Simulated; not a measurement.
# Sr4Sn2Se8, r2SCAN: a self-consistent calculation at fixed positions

Program: an electronic-structure code (development build), plane waves with its own PAW datasets. The cell is a known structure type with other elements put in, at an estimated volume. It was generated, and needn't be a real material.

## Input

Lengths are in Å, energies in eV and positions fractional. Keys for the starting density, mixing and convergence are left out.

```yaml
crystal:
  lattice:
    - [-10.226592, 0.0, 0.0]
    - [0.0, -5.284474, 3.712201]
    - [0.0, 5.284474, 3.712201]
  atoms:
    - { symbol: Sr, position: [0.0, 0.20747, 0.20747] }
    - { symbol: Sr, position: [0.5, 0.20747, 0.20747] }
    - { symbol: Sr, position: [0.75, 0.47938, 0.85786] }
    - { symbol: Sr, position: [0.25, 0.85786, 0.47938] }
    - { symbol: Sn, position: [0.75, 0.90394, 0.45694] }
    - { symbol: Sn, position: [0.25, 0.45694, 0.90394] }
    - { symbol: Se, position: [0.9438, 0.09856, 0.64564] }
    - { symbol: Se, position: [0.0562, 0.64564, 0.09856] }
    - { symbol: Se, position: [0.5562, 0.09856, 0.64564] }
    - { symbol: Se, position: [0.4438, 0.64564, 0.09856] }
    - { symbol: Se, position: [0.75, 0.5092, 0.3848] }
    - { symbol: Se, position: [0.25, 0.3848, 0.5092] }
    - { symbol: Se, position: [0.75, 0.9522, 0.0936] }
    - { symbol: Se, position: [0.25, 0.0936, 0.9522] }
kpoints:
  mp_grid: { grid: [2, 3, 3], shift: [0.5, 0.0, 0.0] }
magnetization:
  spin_polarized: false
scf:
  occupations: { method: fermi_dirac, width: 0.0168 }
  lower_state_search: "off"
hamiltonian:
  pseudopotentials: { kind: paw }
  xc: r2scan
basis:
  ecutwfc: 500
```

## Result

- Free energy: -70143.6803 eV per cell, -5010.2629 eV per atom (its zero depends on the PAW datasets)
- Energy extrapolated to zero smearing: -70143.6803 eV per cell
- Valence electrons: 196
- k-points at the start of the run: 4
- Spin: not polarised

Electrons near each atom are the smooth valence density's integral over a sphere (radii in Å: Sr 1.40, Sn 1.40, Se 1.40). The spheres may overlap, only waves up to 11 Å⁻¹ are summed, and the values aren't ionic charges.

| Atom | Electrons |
|---|---|
| Sr 1 | 8.02 |
| Sr 2 | 8.02 |
| Sr 3 | 8.00 |
| Sr 4 | 8.00 |
| Sn 5 | 12.51 |
| Sn 6 | 12.51 |
| Se 7 | 15.15 |
| Se 8 | 15.15 |
| Se 9 | 15.15 |
| Se 10 | 15.15 |
| Se 11 | 15.18 |
| Se 12 | 15.18 |
| Se 13 | 15.24 |
| Se 14 | 15.24 |

Long-wave Fourier components of the smooth valence density, as its integral over the cell times exp(-iG·r), in electrons:

| h k l | d, Å | Re | Im |
|---|---|---|---|
| 0 0 1 | 6.075 | 6.15 | -12.8 |
| 0 1 0 | 6.075 | 6.15 | -12.8 |
| 0 1 -1 | 5.285 | -33.3 | 0.00 |
| 1 0 1 | 5.223 | 11.5 | -20.4 |
| 1 0 -1 | 5.223 | -11.5 | -20.4 |
| 1 1 0 | 5.223 | -11.5 | 20.4 |
| 1 -1 0 | 5.223 | 11.5 | 20.4 |
| 2 0 0 | 5.113 | -35.4 | 0.00 |
| 1 1 -1 | 4.695 | 1.00 | 0.00 |
| 1 -1 1 | 4.695 | -1.00 | 0.00 |
| 2 0 1 | 3.912 | 10.1 | -3.29 |
| 2 0 -1 | 3.912 | 10.1 | 3.29 |
| 2 1 0 | 3.912 | 10.1 | -3.29 |
| 2 -1 0 | 3.912 | 10.1 | 3.29 |

This state isn't known to be the ground state.
